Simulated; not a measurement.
# N4Gd2, PBE +U: a self-consistent calculation at fixed positions

Program: an electronic-structure code (development build), plane waves with its own PAW datasets. The cell is a known structure type with other elements put in, at an estimated volume. It was generated, and needn't be a real material.

## Input

Lengths are in Å, energies in eV and positions fractional. Keys for the starting density, mixing and convergence are left out.

```yaml
crystal:
  lattice:
    - [0.0, 3.51283779, 3.51283779]
    - [3.51283779, 0.0, 3.51283779]
    - [3.51283779, 3.51283779, 0.0]
  atoms:
    - { symbol: "N", position: [0.625, 0.625, 0.625] }
    - { symbol: "N", position: [0.125, 0.625, 0.625] }
    - { symbol: "N", position: [0.625, 0.625, 0.125] }
    - { symbol: "N", position: [0.625, 0.125, 0.625] }
    - { symbol: Gd, position: [0.0, 0.0, 0.0] }
    - { symbol: Gd, position: [0.25, 0.25, 0.25] }
kpoints:
  mp_grid: { grid: [5, 5, 5], shift: [0.0, 0.0, 0.0] }
magnetization:
  spin_polarized: true
scf:
  occupations: { method: cold, width: 0.0287 }
hamiltonian:
  pseudopotentials: { kind: paw }
  xc: pbe
  hubbard:
    projectors: atomic
    sites: [{ species: Gd, l: f, u: 6.1, j: 0.84 }]
basis:
  ecutwfc: 420
```

## Result

- Free energy: -20191.5389 eV per cell, -3365.2565 eV per atom (its zero depends on the PAW datasets)
- Energy extrapolated to zero smearing: -20191.5384 eV per cell
- Valence electrons: 56
- k-points at the start of the run: 10
- Spin: collinear
- Total spin moment of the cell: about 13.5 μB

Electrons near each atom are the smooth valence density's integral over a sphere (radii in Å: N 1.02, Gd 1.40). The spheres may overlap, only waves up to 11 Å⁻¹ are summed, and the values aren't ionic charges. The spin moments are the program's own, from other spheres that don't overlap.

| Atom | Electrons | Spin moment, μB |
|---|---|---|
| N 1 | 4.32 | -0.26 |
| N 2 | 4.32 | -0.26 |
| N 3 | 4.32 | -0.26 |
| N 4 | 4.32 | -0.26 |
| Gd 5 | 15.66 | 7.12 |
| Gd 6 | 15.66 | 7.12 |

Long-wave Fourier components of the smooth valence density, as its integral over the cell times exp(-iG·r), in electrons:

| h k l | d, Å | Re | Im |
|---|---|---|---|
| 0 0 1 | 4.056 | 7.06 | -7.06 |
| 0 1 0 | 4.056 | 7.06 | -7.06 |
| 1 0 0 | 4.056 | 7.06 | -7.06 |
| 1 1 1 | 4.056 | 7.06 | 7.06 |
| 0 1 -1 | 2.484 | 17.0 | 0.00 |
| 1 0 -1 | 2.484 | 17.0 | 0.00 |
| 1 1 2 | 2.484 | 17.0 | 0.00 |
| 1 2 1 | 2.484 | 17.0 | 0.00 |
| 1 -1 0 | 2.484 | 17.0 | 0.00 |
| 2 1 1 | 2.484 | 17.0 | 0.00 |
| 0 1 2 | 2.118 | 10.2 | 10.2 |
| 0 2 1 | 2.118 | 10.2 | 10.2 |
| 1 0 2 | 2.118 | 10.2 | 10.2 |
| 1 1 -1 | 2.118 | 10.2 | -10.2 |

This state isn't known to be the ground state.
